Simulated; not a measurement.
# Ga12Y2, PBE: a self-consistent calculation at fixed positions

Program: an electronic-structure code (development build), plane waves with its own PAW datasets. The cell is disordered. It was generated, and needn't be a real material.

## Input

Lengths are in Å, energies in eV and positions fractional. Keys for the starting density, mixing and convergence are left out.

```yaml
crystal:
  lattice:
    - [7.065308, -0.511265, -0.453066]
    - [-0.537681, 5.520983, -0.536798]
    - [1.23712, -1.247082, 7.491872]
  atoms:
    - { symbol: Ga, position: [0.003627, 0.077493, 0.957035] }
    - { symbol: Ga, position: [0.820961, 0.005685, 0.251811] }
    - { symbol: Ga, position: [0.08312, 0.730741, 0.087541] }
    - { symbol: Ga, position: [0.733545, 0.046882, 0.74645] }
    - { symbol: Ga, position: [0.037873, 0.830251, 0.618926] }
    - { symbol: Ga, position: [0.122292, 0.498952, 0.321126] }
    - { symbol: Ga, position: [0.451109, 0.285485, 0.729059] }
    - { symbol: Ga, position: [0.812377, 0.40406, 0.519221] }
    - { symbol: Ga, position: [0.165375, 0.080263, 0.38192] }
    - { symbol: Ga, position: [0.325296, 0.719546, 0.808141] }
    - { symbol: Ga, position: [0.639557, 0.645079, 0.991856] }
    - { symbol: Ga, position: [0.013439, 0.411214, 0.780009] }
    - { symbol: "Y", position: [0.489965, 0.154031, 0.099495] }
    - { symbol: "Y", position: [0.521382, 0.69839, 0.439468] }
kpoints:
  mp_grid: { grid: [3, 4, 3], shift: [0.0, 0.5, 0.0] }
magnetization:
  spin_polarized: false
scf:
  occupations: { method: fermi_dirac }
  lower_state_search: "off"
hamiltonian:
  pseudopotentials: { kind: paw }
  xc: pbe
basis:
  ecutwfc: 420
```

## Result

- Free energy: -53093.8304 eV per cell, -3792.4165 eV per atom (its zero depends on the PAW datasets)
- Energy extrapolated to zero smearing: -53093.7106 eV per cell
- Valence electrons: 178
- k-points at the start of the run: 18
- Spin: not polarised

Electrons near each atom are the smooth valence density's integral over a sphere (radii in Å: Ga 1.40, Y 1.40). The spheres may overlap, only waves up to 11 Å⁻¹ are summed, and the values aren't ionic charges.

| Atom | Electrons |
|---|---|
| Ga 1 | 12.12 |
| Ga 2 | 12.19 |
| Ga 3 | 12.20 |
| Ga 4 | 12.12 |
| Ga 5 | 12.13 |
| Ga 6 | 12.12 |
| Ga 7 | 11.90 |
| Ga 8 | 12.12 |
| Ga 9 | 12.06 |
| Ga 10 | 12.11 |
| Ga 11 | 11.88 |
| Ga 12 | 12.14 |
| Y 13 | 8.89 |
| Y 14 | 8.81 |

Long-wave Fourier components of the smooth valence density, as its integral over the cell times exp(-iG·r), in electrons:

| h k l | d, Å | Re | Im |
|---|---|---|---|
| 0 0 1 | 7.392 | 2.52 | 14.2 |
| 1 0 0 | 6.988 | 26.2 | 0.64 |
| 0 1 0 | 5.315 | 6.40 | 4.30 |
| 1 0 1 | 5.264 | -9.19 | -7.76 |
| 0 1 -1 | 4.962 | 2.49 | 15.2 |
| 1 0 -1 | 4.911 | -1.87 | 9.04 |
| 1 -1 0 | 4.543 | -2.84 | 6.35 |
| 1 -1 1 | 4.428 | 6.77 | -5.35 |
| 1 1 0 | 3.975 | 16.5 | 9.42 |
| 0 1 1 | 3.870 | 11.6 | 2.46 |
| 1 1 -1 | 3.748 | 3.80 | -1.41 |
| 0 0 2 | 3.696 | -11.6 | 8.48 |
| 2 0 0 | 3.494 | 18.3 | -17.8 |
| 0 1 -2 | 3.483 | -14.4 | 21.1 |

This state isn't known to be the ground state.
